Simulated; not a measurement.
# Rh6As4Mg, PBEsol: a self-consistent calculation at fixed positions

Program: an electronic-structure code (development build), plane waves with its own PAW datasets. The cell is a known structure type with other elements put in, at an estimated volume. It was generated, and needn't be a real material.

## Input

Lengths are in Å, energies in eV and positions fractional. Keys for the starting density, mixing and convergence are left out.

```yaml
crystal:
  lattice:
    - [3.646017, 6.315084, 0.0]
    - [-3.646017, 6.315084, 0.0]
    - [0.0, 0.0, 3.650686]
  atoms:
    - { symbol: Rh, position: [0.1925, 0.615, 0.5] }
    - { symbol: Rh, position: [0.615, 0.1925, 0.5] }
    - { symbol: Rh, position: [0.1925, 0.1925, 0.5] }
    - { symbol: Rh, position: [0.5344, 0.9312, 0.0] }
    - { symbol: Rh, position: [0.9312, 0.5344, 0.0] }
    - { symbol: Rh, position: [0.5344, 0.5344, 0.0] }
    - { symbol: As, position: [0.3333, 0.3334, 0.0] }
    - { symbol: Mg, position: [0.0, 0.0, 0.0] }
    - { symbol: As, position: [0.814, 0.372, 0.5] }
    - { symbol: As, position: [0.372, 0.814, 0.5] }
    - { symbol: As, position: [0.814, 0.814, 0.5] }
kpoints:
  mp_grid: { grid: [3, 3, 5], shift: [0.0, 0.0, 0.0] }
magnetization:
  spin_polarized: false
scf:
  occupations: { method: tetrahedron }
  lower_state_search: "off"
hamiltonian:
  pseudopotentials: { kind: paw }
  xc: pbesol
basis:
  ecutwfc: 420
```

## Result

- Free energy: -59202.6009 eV per cell, -5382.0546 eV per atom (its zero depends on the PAW datasets)
- Valence electrons: 172
- k-points at the start of the run: 12
- Spin: not polarised

Electrons near each atom are the smooth valence density's integral over a sphere (radii in Å: Rh 1.40, As 1.40, Mg 1.40). The spheres may overlap, only waves up to 11 Å⁻¹ are summed, and the values aren't ionic charges.

| Atom | Electrons |
|---|---|
| Rh 1 | 16.48 |
| Rh 2 | 16.49 |
| Rh 3 | 16.49 |
| Rh 4 | 16.44 |
| Rh 5 | 16.43 |
| Rh 6 | 16.43 |
| As 7 | 14.56 |
| Mg 8 | 8.84 |
| As 9 | 14.49 |
| As 10 | 14.50 |
| As 11 | 14.50 |

Long-wave Fourier components of the smooth valence density, as its integral over the cell times exp(-iG·r), in electrons:

| h k l | d, Å | Re | Im |
|---|---|---|---|
| 0 1 0 | 6.315 | -13.1 | -2.04 |
| 1 0 0 | 6.315 | -13.1 | -2.04 |
| 1 1 0 | 6.315 | -13.1 | 2.04 |
| 0 0 1 | 3.651 | -14.8 | 0.00 |
| 1 2 0 | 3.646 | -7.72 | -0.01 |
| 1 -1 0 | 3.646 | -7.72 | 0.01 |
| 2 1 0 | 3.646 | -7.72 | 0.00 |
| 0 1 1 | 3.161 | -10.2 | 2.43 |
| 0 1 -1 | 3.161 | -10.2 | 2.43 |
| 1 0 1 | 3.161 | -10.2 | 2.43 |
| 1 0 -1 | 3.161 | -10.2 | 2.43 |
| 1 1 1 | 3.161 | -10.2 | -2.43 |
| 1 1 -1 | 3.161 | -10.2 | -2.43 |
| 0 2 0 | 3.158 | -0.59 | 7.36 |

This state isn't known to be the ground state.
